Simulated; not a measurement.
# Fe8B8Gd4, LDA: a self-consistent calculation at fixed positions

Program: an electronic-structure code (development build), plane waves with its own PAW datasets. The cell is strained, with displaced atoms. It was generated, and needn't be a real material.

## Input

Lengths are in Å, energies in eV and positions fractional. Keys for the starting density, mixing and convergence are left out.

```yaml
crystal:
  lattice:
    - [1.779865, 1.735601, 5.007139]
    - [6.982072, -0.097602, 0.087946]
    - [1.613569, 5.676266, -5.1206]
  atoms:
    - { symbol: Fe, position: [0.144904, 0.056742, 0.620037] }
    - { symbol: Fe, position: [0.129441, 0.557751, 0.631298] }
    - { symbol: Fe, position: [0.638822, 0.303266, 0.140248] }
    - { symbol: Fe, position: [0.596704, 0.809845, 0.109325] }
    - { symbol: Fe, position: [0.392776, 0.187019, 0.88234] }
    - { symbol: Fe, position: [0.381977, 0.671114, 0.877345] }
    - { symbol: Fe, position: [0.866842, 0.446623, 0.364463] }
    - { symbol: Fe, position: [0.877306, 0.941398, 0.384165] }
    - { symbol: B, position: [0.066608, 0.155431, 0.305367] }
    - { symbol: B, position: [0.069793, 0.645207, 0.311347] }
    - { symbol: B, position: [0.560993, 0.402995, 0.803799] }
    - { symbol: B, position: [0.556779, 0.914926, 0.809] }
    - { symbol: B, position: [0.419786, 0.101556, 0.195394] }
    - { symbol: B, position: [0.434935, 0.581696, 0.19544] }
    - { symbol: B, position: [0.949919, 0.331499, 0.680076] }
    - { symbol: B, position: [0.916532, 0.822743, 0.675121] }
    - { symbol: Gd, position: [0.013621, 0.999836, 0.992789] }
    - { symbol: Gd, position: [0.015785, 0.509345, 0.994255] }
    - { symbol: Gd, position: [0.487316, 0.243662, 0.503283] }
    - { symbol: Gd, position: [0.498164, 0.769773, 0.491425] }
kpoints:
  mp_grid: { grid: [4, 3, 3], shift: [0.0, 0.5, 0.0] }
magnetization:
  spin_polarized: false
scf:
  occupations: { method: fermi_dirac }
  lower_state_search: "off"
hamiltonian:
  pseudopotentials: { kind: paw }
  xc: lda
basis:
  ecutwfc: 420
```

## Result

- Free energy: -73041.7695 eV per cell, -3652.0885 eV per atom (its zero depends on the PAW datasets)
- Energy extrapolated to zero smearing: -73039.9114 eV per cell
- Valence electrons: 224
- k-points at the start of the run: 19
- Spin: not polarised

Electrons near each atom are the smooth valence density's integral over a sphere (radii in Å: Fe 1.40, B 1.15, Gd 1.40). The spheres may overlap, only waves up to 11 Å⁻¹ are summed, and the values aren't ionic charges.

| Atom | Electrons |
|---|---|
| Fe 1 | 16.03 |
| Fe 2 | 16.15 |
| Fe 3 | 16.07 |
| Fe 4 | 15.94 |
| Fe 5 | 16.07 |
| Fe 6 | 15.99 |
| Fe 7 | 16.06 |
| Fe 8 | 15.96 |
| B 9 | 2.73 |
| B 10 | 2.60 |
| B 11 | 2.70 |
| B 12 | 2.74 |
| B 13 | 2.64 |
| B 14 | 2.73 |
| B 15 | 2.66 |
| B 16 | 2.74 |
| Gd 17 | 15.90 |
| Gd 18 | 15.93 |
| Gd 19 | 15.95 |
| Gd 20 | 15.95 |

Long-wave Fourier components of the smooth valence density, as its integral over the cell times exp(-iG·r), in electrons:

| h k l | d, Å | Re | Im |
|---|---|---|---|
| 0 0 1 | 7.085 | 0.17 | 0.06 |
| 0 1 0 | 6.268 | 1.37 | 0.06 |
| 0 1 1 | 5.661 | -5.27 | 1.38 |
| 1 0 -1 | 5.020 | -54.1 | -1.25 |
| 1 1 0 | 4.945 | -2.35 | -0.02 |
| 1 0 0 | 4.880 | -4.28 | -4.92 |
| 1 1 -1 | 4.353 | 8.06 | 2.59 |
| 0 1 -1 | 4.098 | -2.04 | 0.96 |
| 1 1 1 | 3.810 | -1.94 | -2.94 |
| 0 1 2 | 3.608 | 6.92 | 4.01 |
| 1 0 -2 | 3.599 | 2.33 | -5.04 |
| 1 -1 -1 | 3.592 | -1.03 | 0.37 |
| 0 0 2 | 3.542 | 39.0 | 2.66 |
| 1 0 1 | 3.447 | 36.2 | -0.61 |

This state isn't known to be the ground state.
